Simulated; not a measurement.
# F12SbRbIrBa, r2SCAN: a self-consistent calculation at fixed positions

Program: an electronic-structure code (development build), plane waves with its own PAW datasets. The cell is a stack of two films. It was generated, and needn't be a real material.

## Input

Lengths are in Å, energies in eV and positions fractional. Keys for the starting density, mixing and convergence are left out.

```yaml
crystal:
  lattice:
    - [5.30459, 0.043332, -0.010377]
    - [-0.666855, 4.963297, -0.088888]
    - [-0.021267, -0.186699, 10.333925]
  atoms:
    - { symbol: F, position: [0.294744, 0.275627, 0.441161] }
    - { symbol: F, position: [0.363553, 0.70081, 0.273628] }
    - { symbol: F, position: [0.925461, 0.617686, 0.444593] }
    - { symbol: F, position: [0.841571, 0.509082, 0.163994] }
    - { symbol: F, position: [0.780797, 0.121227, 0.34831] }
    - { symbol: F, position: [0.195685, 0.173909, 0.175408] }
    - { symbol: Sb, position: [0.074558, 0.416817, 0.304325] }
    - { symbol: Rb, position: [0.632705, 0.977702, 0.060624] }
    - { symbol: Ir, position: [0.740296, 0.74864, 0.573968] }
    - { symbol: F, position: [0.98737, 0.113932, 0.540258] }
    - { symbol: F, position: [0.631945, 0.949099, 0.733017] }
    - { symbol: F, position: [0.028006, 0.660182, 0.685439] }
    - { symbol: F, position: [0.488066, 0.414173, 0.604244] }
    - { symbol: F, position: [0.690446, 0.429768, 0.885374] }
    - { symbol: F, position: [0.297244, 0.698006, 0.922416] }
    - { symbol: Ba, position: [0.128956, 0.15767, 0.807677] }
kpoints:
  mp_grid: { grid: [4, 4, 2], shift: [0.0, 0.5, 0.5] }
magnetization:
  spin_polarized: false
scf:
  occupations: { method: fermi_dirac, width: 0.0461 }
  lower_state_search: "off"
hamiltonian:
  pseudopotentials: { kind: paw }
  xc: r2scan
basis:
  ecutwfc: 500
```

## Result

- Free energy: -37406.9704 eV per cell, -2337.9357 eV per atom (its zero depends on the PAW datasets)
- Energy extrapolated to zero smearing: -37406.9242 eV per cell
- Valence electrons: 135
- k-points at the start of the run: 16
- Spin: not polarised

Electrons near each atom are the smooth valence density's integral over a sphere (radii in Å: F 0.96, Sb 1.40, Rb 1.40, Ir 1.40, Ba 1.40). The spheres may overlap, only waves up to 11 Å⁻¹ are summed, and the values aren't ionic charges.

| Atom | Electrons |
|---|---|
| F 1 | 6.68 |
| F 2 | 6.68 |
| F 3 | 6.90 |
| F 4 | 6.69 |
| F 5 | 6.68 |
| F 6 | 6.73 |
| Sb 7 | 13.42 |
| Rb 8 | 7.47 |
| Ir 9 | 15.98 |
| F 10 | 6.66 |
| F 11 | 6.68 |
| F 12 | 6.66 |
| F 13 | 6.64 |
| F 14 | 6.61 |
| F 15 | 6.65 |
| Ba 16 | 7.25 |

Long-wave Fourier components of the smooth valence density, as its integral over the cell times exp(-iG·r), in electrons:

| h k l | d, Å | Re | Im |
|---|---|---|---|
| 0 0 1 | 10.329 | -23.6 | -3.07 |
| 1 0 0 | 5.263 | 13.9 | 9.63 |
| 0 0 2 | 5.164 | -5.50 | -1.70 |
| 0 1 0 | 4.966 | -12.8 | 0.79 |
| 1 0 -1 | 4.706 | -1.64 | 2.47 |
| 1 0 1 | 4.673 | -23.8 | -18.8 |
| 0 1 -1 | 4.540 | 19.3 | -10.1 |
| 0 1 1 | 4.414 | -9.25 | 6.81 |
| 1 -1 0 | 3.861 | 6.06 | 12.4 |
| 1 0 -2 | 3.702 | -20.3 | 6.85 |
| 1 0 2 | 3.670 | 7.56 | 14.9 |
| 0 1 -2 | 3.646 | -8.74 | 12.2 |
| 1 -1 1 | 3.643 | -9.02 | 10.4 |
| 1 -1 -1 | 3.591 | -32.1 | -14.5 |

This state isn't known to be the ground state.
